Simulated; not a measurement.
# Nd2Cr2O8, PBEsol: a self-consistent calculation at fixed positions

Program: an electronic-structure code (development build), plane waves with its own PAW datasets. The cell is strained, with displaced atoms. It was generated, and needn't be a real material.

## Input

Lengths are in Å, energies in eV and positions fractional. Keys for the starting density, mixing and convergence are left out.

```yaml
crystal:
  lattice:
    - [-3.787124, 3.741081, 3.232264]
    - [3.805871, -3.683923, 3.1884]
    - [3.704784, 3.601583, -3.16699]
  atoms:
    - { symbol: Nd, position: [0.996205, 0.974572, 0.976943] }
    - { symbol: Nd, position: [0.749841, 0.255734, 0.498323] }
    - { symbol: Cr, position: [0.5096, 0.512721, 0.984128] }
    - { symbol: Cr, position: [0.239119, 0.750018, 0.520668] }
    - { symbol: O, position: [0.545354, 0.362984, 0.171762] }
    - { symbol: O, position: [0.093734, 0.415652, 0.32409] }
    - { symbol: O, position: [0.165946, 0.355114, 0.824534] }
    - { symbol: O, position: [0.067562, 0.757642, 0.68227] }
    - { symbol: O, position: [0.246633, 0.918521, 0.30872] }
    - { symbol: O, position: [0.701751, 0.496596, 0.824759] }
    - { symbol: O, position: [0.591023, 0.925183, 0.686732] }
    - { symbol: O, position: [0.669127, 0.827187, 0.175613] }
kpoints:
  mp_grid: { grid: [4, 4, 4], shift: [0.5, 0.0, 0.0] }
magnetization:
  spin_polarized: false
scf:
  occupations: { method: fermi_dirac }
  lower_state_search: "off"
hamiltonian:
  pseudopotentials: { kind: paw }
  xc: pbesol
basis:
  ecutwfc: 420
```

## Result

- Free energy: -25663.3306 eV per cell, -2138.6109 eV per atom (its zero depends on the PAW datasets)
- Energy extrapolated to zero smearing: -25662.6957 eV per cell
- Valence electrons: 104
- k-points at the start of the run: 32
- Spin: not polarised

Electrons near each atom are the smooth valence density's integral over a sphere (radii in Å: Nd 1.40, Cr 1.40, O 0.95). The spheres may overlap, only waves up to 11 Å⁻¹ are summed, and the values aren't ionic charges.

| Atom | Electrons |
|---|---|
| Nd 1 | 11.51 |
| Nd 2 | 11.47 |
| Cr 3 | 16.49 |
| Cr 4 | 15.75 |
| O 5 | 5.68 |
| O 6 | 5.62 |
| O 7 | 5.67 |
| O 8 | 5.77 |
| O 9 | 5.60 |
| O 10 | 5.67 |
| O 11 | 5.65 |
| O 12 | 5.75 |

Long-wave Fourier components of the smooth valence density, as its integral over the cell times exp(-iG·r), in electrons:

| h k l | d, Å | Re | Im |
|---|---|---|---|
| 1 -1 0 | 5.309 | -1.06 | -3.27 |
| 0 0 1 | 5.192 | 1.12 | 4.13 |
| 0 1 0 | 4.894 | -6.69 | 8.18 |
| 1 0 0 | 4.876 | -2.48 | -1.61 |
| 1 0 -1 | 4.865 | -5.95 | 4.12 |
| 0 1 -1 | 4.790 | -3.00 | -1.52 |
| 1 -1 -1 | 3.755 | 43.9 | -0.22 |
| 1 -1 1 | 3.670 | 43.8 | -0.66 |
| 1 1 -1 | 3.210 | 2.62 | -2.13 |
| 2 -1 -1 | 2.990 | -10.7 | -10.6 |
| 1 -2 0 | 2.983 | -10.7 | 5.55 |
| 2 -1 0 | 2.970 | -7.34 | 8.87 |
| 0 1 1 | 2.960 | -11.0 | -6.63 |
| 1 -2 1 | 2.938 | -11.0 | -12.4 |

This state isn't known to be the ground state.
